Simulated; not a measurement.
# Pb2Tl4Zr2Se8, a composed functional: a self-consistent calculation at fixed positions

Program: an electronic-structure code (development build), plane waves with its own PAW datasets. The cell is a slab in vacuum. It was generated, and needn't be a real material.

## Input

Lengths are in Å, energies in eV and positions fractional. Keys for the starting density, mixing and convergence are left out.

```yaml
crystal:
  lattice:
    - [8.34053, 0.0, 0.0]
    - [-3.96049, -12.227508, 0.0]
    - [0.0, 0.0, 20.13514407]
  atoms:
    - { symbol: Pb, position: [0.534565, 0.88467, 0.46203126] }
    - { symbol: Pb, position: [0.211124, 0.628906, 0.54487035] }
    - { symbol: Tl, position: [0.42428, 0.165103, 0.54636775] }
    - { symbol: Tl, position: [0.95609, 0.126061, 0.57411578] }
    - { symbol: Tl, position: [0.259583, 0.362717, 0.45839891] }
    - { symbol: Tl, position: [0.825109, 0.390358, 0.46352311] }
    - { symbol: Zr, position: [0.076421, 0.870195, 0.45068651] }
    - { symbol: Zr, position: [0.696736, 0.664043, 0.54621508] }
    - { symbol: Se, position: [0.16249, 0.100885, 0.44617219] }
    - { symbol: Se, position: [0.953007, 0.671788, 0.46572451] }
    - { symbol: Se, position: [0.601435, 0.432261, 0.56748707] }
    - { symbol: Se, position: [0.853214, 0.884812, 0.55621431] }
    - { symbol: Se, position: [0.324476, 0.898939, 0.52478805] }
    - { symbol: Se, position: [0.056358, 0.393611, 0.57785254] }
    - { symbol: Se, position: [0.446817, 0.643776, 0.46292352] }
    - { symbol: Se, position: [0.720728, 0.114583, 0.42214746] }
kpoints:
  mp_grid: { grid: [3, 2, 1], shift: [0.0, 0.5, 0.0] }
magnetization:
  spin_polarized: false
scf:
  occupations: { method: fermi_dirac, width: 0.0987 }
  lower_state_search: "off"
hamiltonian:
  pseudopotentials: { kind: paw }
  xc: { exchange: b88, correlation: lda }
efield:
  axis: 3
  dipole_correction: true
basis:
  ecutwfc: 420
```

## Result

- Free energy: -123066.2644 eV per cell, -7691.6415 eV per atom (its zero depends on the PAW datasets)
- Energy extrapolated to zero smearing: -123066.1201 eV per cell
- Valence electrons: 232
- k-points at the start of the run: 3
- Spin: not polarised

Electrons near each atom are the smooth valence density's integral over a sphere (radii in Å: Pb 1.40, Tl 1.40, Zr 1.40, Se 1.40). The spheres may overlap, only waves up to 11 Å⁻¹ are summed, and the values aren't ionic charges.

| Atom | Electrons |
|---|---|
| Pb 1 | 12.23 |
| Pb 2 | 12.01 |
| Tl 3 | 11.17 |
| Tl 4 | 11.17 |
| Tl 5 | 11.17 |
| Tl 6 | 11.19 |
| Zr 7 | 10.02 |
| Zr 8 | 9.87 |
| Se 9 | 14.94 |
| Se 10 | 15.22 |
| Se 11 | 14.89 |
| Se 12 | 15.01 |
| Se 13 | 15.47 |
| Se 14 | 14.89 |
| Se 15 | 15.15 |
| Se 16 | 14.77 |

Long-wave Fourier components of the smooth valence density, as its integral over the cell times exp(-iG·r), in electrons:

| h k l | d, Å | Re | Im |
|---|---|---|---|
| 0 0 1 | 20.135 | -216 | 5.70 |
| 0 1 0 | 12.227 | 5.10 | 9.11 |
| 0 1 1 | 10.451 | -2.67 | -22.2 |
| 0 1 -1 | 10.451 | -6.43 | -1.08 |
| 0 0 2 | 10.068 | 173 | -8.85 |
| 1 0 0 | 7.935 | 11.7 | -3.86 |
| 1 -1 0 | 7.852 | 3.24 | 4.10 |
| 0 1 2 | 7.772 | 0.03 | 35.6 |
| 0 1 -2 | 7.772 | 6.15 | 0.52 |
| 1 0 1 | 7.382 | -11.0 | 9.06 |
| 1 0 -1 | 7.382 | -8.13 | 1.59 |
| 1 -1 1 | 7.315 | -2.87 | 3.69 |
| 1 -1 -1 | 7.315 | -2.70 | -7.88 |
| 0 0 3 | 6.712 | -114 | 7.99 |

This state isn't known to be the ground state.
